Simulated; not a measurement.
# F6VZr, PBE +U: a self-consistent calculation at fixed positions

Program: an electronic-structure code (development build), plane waves with its own PAW datasets. The cell is a known structure type with other elements put in, at an estimated volume. It was generated, and needn't be a real material.

## Input

Lengths are in Å, energies in eV and positions fractional. Keys for the starting density, mixing and convergence are left out.

```yaml
crystal:
  lattice:
    - [0.0, 4.005121, 4.005121]
    - [4.005121, 0.0, 4.005121]
    - [4.005121, 4.005121, 0.0]
  atoms:
    - { symbol: F, position: [0.24491, 0.24491, 0.75509] }
    - { symbol: F, position: [0.75509, 0.75509, 0.24491] }
    - { symbol: F, position: [0.75509, 0.24491, 0.24491] }
    - { symbol: F, position: [0.24491, 0.75509, 0.75509] }
    - { symbol: F, position: [0.24491, 0.75509, 0.24491] }
    - { symbol: F, position: [0.75509, 0.24491, 0.75509] }
    - { symbol: V, position: [0.5, 0.5, 0.5] }
    - { symbol: Zr, position: [0.0, 0.0, 0.0] }
kpoints:
  mp_grid: { grid: [4, 4, 4], shift: [0.0, 0.0, 0.0] }
magnetization:
  spin_polarized: true
scf:
  occupations: { method: fermi_dirac }
hamiltonian:
  pseudopotentials: { kind: paw }
  xc: pbe
  hubbard:
    projectors: all-electron-ortho-atomic
    sites: [{ species: V, l: d, u_eff: 5.53 }, { species: F, l: p, u_eff: 0.0 }]
    v: [{ species: [V, F], l: [d, p], v: 0.93, r_cut: 2.452 }]
basis:
  ecutwfc: 420
```

## Result

- Free energy: -11954.7330 eV per cell, -1494.3416 eV per atom (its zero depends on the PAW datasets)
- Energy extrapolated to zero smearing: -11954.7330 eV per cell
- Valence electrons: 67
- k-points at the start of the run: 8
- Spin: collinear
- Total spin moment of the cell: about 3.0 μB

Electrons near each atom are the smooth valence density's integral over a sphere (radii in Å: F 0.96, V 1.40, Zr 1.40). The spheres may overlap, only waves up to 11 Å⁻¹ are summed, and the values aren't ionic charges. The spin moments are the program's own, from other spheres that don't overlap.

| Atom | Electrons | Spin moment, μB |
|---|---|---|
| F 1 | 6.79 | 0.01 |
| F 2 | 6.79 | 0.01 |
| F 3 | 6.79 | 0.01 |
| F 4 | 6.79 | 0.01 |
| F 5 | 6.79 | 0.01 |
| F 6 | 6.79 | 0.01 |
| V 7 | 12.35 | 2.23 |
| Zr 8 | 10.87 | 0.01 |

Long-wave Fourier components of the smooth valence density, as its integral over the cell times exp(-iG·r), in electrons:

| h k l | d, Å | Re | Im |
|---|---|---|---|
| 0 0 1 | 4.625 | -0.85 | 0.00 |
| 0 1 0 | 4.625 | -0.85 | 0.00 |
| 1 0 0 | 4.625 | -0.85 | 0.00 |
| 1 1 1 | 4.625 | -0.85 | 0.00 |
| 0 1 1 | 4.005 | 29.6 | 0.00 |
| 1 0 1 | 4.005 | 29.6 | 0.00 |
| 1 1 0 | 4.005 | 29.6 | 0.00 |
| 0 1 -1 | 2.832 | 2.88 | 0.00 |
| 1 0 -1 | 2.832 | 2.88 | 0.00 |
| 1 1 2 | 2.832 | 2.88 | 0.00 |
| 1 2 1 | 2.832 | 2.88 | 0.00 |
| 1 -1 0 | 2.832 | 2.88 | 0.00 |
| 2 1 1 | 2.832 | 2.88 | 0.00 |
| 0 1 2 | 2.415 | -2.95 | 0.00 |

This state isn't known to be the ground state.
